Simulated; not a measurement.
# Br3Zr, PBE: a self-consistent calculation at fixed positions

Program: an electronic-structure code (development build), plane waves with its own PAW datasets. The cell is a known structure type with other elements put in, at an estimated volume. It was generated, and needn't be a real material.

## Input

Lengths are in Å, energies in eV and positions fractional. Keys for the starting density, mixing and convergence are left out.

```yaml
crystal:
  lattice:
    - [4.573685, 0.0, 0.0]
    - [0.0, 4.573685, 0.0]
    - [0.0, 0.0, 4.573685]
  atoms:
    - { symbol: Br, position: [0.0, 0.5, 0.5] }
    - { symbol: Br, position: [0.5, 0.0, 0.5] }
    - { symbol: Br, position: [0.5, 0.5, 0.0] }
    - { symbol: Zr, position: [0.0, 0.0, 0.0] }
kpoints:
  mp_grid: { grid: [4, 4, 4], shift: [0.0, 0.0, 0.0] }
magnetization:
  spin_polarized: false
scf:
  occupations: { method: fermi_dirac, width: 0.071 }
  lower_state_search: "off"
hamiltonian:
  pseudopotentials: { kind: paw }
  xc: pbe
basis:
  ecutwfc: 420
```

## Result

- Free energy: -12534.1103 eV per cell, -3133.5276 eV per atom (its zero depends on the PAW datasets)
- Energy extrapolated to zero smearing: -12534.0775 eV per cell
- Valence electrons: 33
- k-points at the start of the run: 10
- Spin: not polarised

Electrons near each atom are the smooth valence density's integral over a sphere (radii in Å: Br 1.40, Zr 1.40). The spheres may overlap, only waves up to 11 Å⁻¹ are summed, and the values aren't ionic charges.

| Atom | Electrons |
|---|---|
| Br 1 | 6.08 |
| Br 2 | 6.08 |
| Br 3 | 6.08 |
| Zr 4 | 9.55 |

Long-wave Fourier components of the smooth valence density, as its integral over the cell times exp(-iG·r), in electrons:

| h k l | d, Å | Re | Im |
|---|---|---|---|
| 0 0 1 | 4.574 | 3.33 | 0.00 |
| 0 1 0 | 4.574 | 3.33 | 0.00 |
| 1 0 0 | 4.574 | 3.33 | 0.00 |
| 0 1 1 | 3.234 | 3.06 | 0.00 |
| 0 1 -1 | 3.234 | 3.06 | 0.00 |
| 1 0 1 | 3.234 | 3.06 | 0.00 |
| 1 0 -1 | 3.234 | 3.06 | 0.00 |
| 1 1 0 | 3.234 | 3.06 | 0.00 |
| 1 -1 0 | 3.234 | 3.06 | 0.00 |
| 1 1 1 | 2.641 | 11.5 | 0.00 |
| 1 1 -1 | 2.641 | 11.5 | 0.00 |
| 1 -1 1 | 2.641 | 11.5 | 0.00 |
| 1 -1 -1 | 2.641 | 11.5 | 0.00 |
| 0 0 2 | 2.287 | 8.27 | 0.00 |

This state isn't known to be the ground state.
